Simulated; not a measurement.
# RbVF4, a composed functional: a self-consistent calculation at fixed positions

Program: an electronic-structure code (development build), plane waves with its own PAW datasets. The cell is a known structure type with other elements put in, at an estimated volume. It was generated, and needn't be a real material.

## Input

Lengths are in Å, energies in eV and positions fractional. Keys for the starting density, mixing and convergence are left out.

```yaml
crystal:
  lattice:
    - [3.607143, 0.0, 0.0]
    - [0.0, 3.607143, 0.0]
    - [0.0, 0.0, 6.217406]
  atoms:
    - { symbol: Rb, position: [0.5, 0.5, 0.5] }
    - { symbol: V, position: [0.0, 0.0, 0.0], spin: 2.0 }
    - { symbol: F, position: [0.5, 0.0, 0.0] }
    - { symbol: F, position: [0.0, 0.5, 0.0] }
    - { symbol: F, position: [0.0, 0.0, 0.277] }
    - { symbol: F, position: [0.0, 0.0, 0.723] }
kpoints:
  mp_grid: { grid: [5, 5, 3], shift: [0, 0, 0] }
magnetization:
  spin_polarized: true
scf:
  occupations: { method: fermi_dirac }
hamiltonian:
  pseudopotentials: { kind: paw }
  xc:
    exchange: pbe
    correlation: pbe
    exx: { coeff: 0.233, omega: 0.124 }
basis:
  ecutwfc: 420
```

## Result

- Free energy: -9419.3584 eV per cell, -1569.8931 eV per atom (its zero depends on the PAW datasets)
- Energy extrapolated to zero smearing: -9419.3584 eV per cell
- Valence electrons: 50
- k-points at the start of the run: 12
- Spin: collinear
- Total spin moment of the cell: about 2.0 μB

Electrons near each atom are the smooth valence density's integral over a sphere (radii in Å: Rb 1.40, V 1.40, F 0.96). The spheres may overlap, only waves up to 11 Å⁻¹ are summed, and the values aren't ionic charges. The spin moments are the program's own, from other spheres that don't overlap.

| Atom | Electrons | Spin moment, μB |
|---|---|---|
| Rb 1 | 7.47 | 0.00 |
| V 2 | 15.21 | 1.36 |
| F 3 | 6.92 | 0.04 |
| F 4 | 6.92 | 0.04 |
| F 5 | 6.86 | 0.01 |
| F 6 | 6.86 | 0.01 |

Long-wave Fourier components of the smooth valence density, as its integral over the cell times exp(-iG·r), in electrons:

| h k l | d, Å | Re | Im |
|---|---|---|---|
| 0 0 1 | 6.217 | 15.2 | 0.00 |
| 0 1 0 | 3.607 | 16.1 | 0.00 |
| 1 0 0 | 3.607 | 16.1 | 0.00 |
| 0 1 1 | 3.120 | 10.9 | 0.00 |
| 0 1 -1 | 3.120 | 10.9 | 0.00 |
| 1 0 1 | 3.120 | 10.9 | 0.00 |
| 1 0 -1 | 3.120 | 10.9 | 0.00 |
| 0 0 2 | 3.109 | 13.4 | 0.00 |
| 1 1 0 | 2.551 | 10.7 | 0.00 |
| 1 -1 0 | 2.551 | 10.5 | 0.00 |
| 1 1 1 | 2.360 | -6.95 | 0.00 |
| 1 1 -1 | 2.360 | -6.95 | 0.00 |
| 1 -1 1 | 2.360 | -7.09 | 0.00 |
| 1 -1 -1 | 2.360 | -7.09 | 0.00 |

This state isn't known to be the ground state.
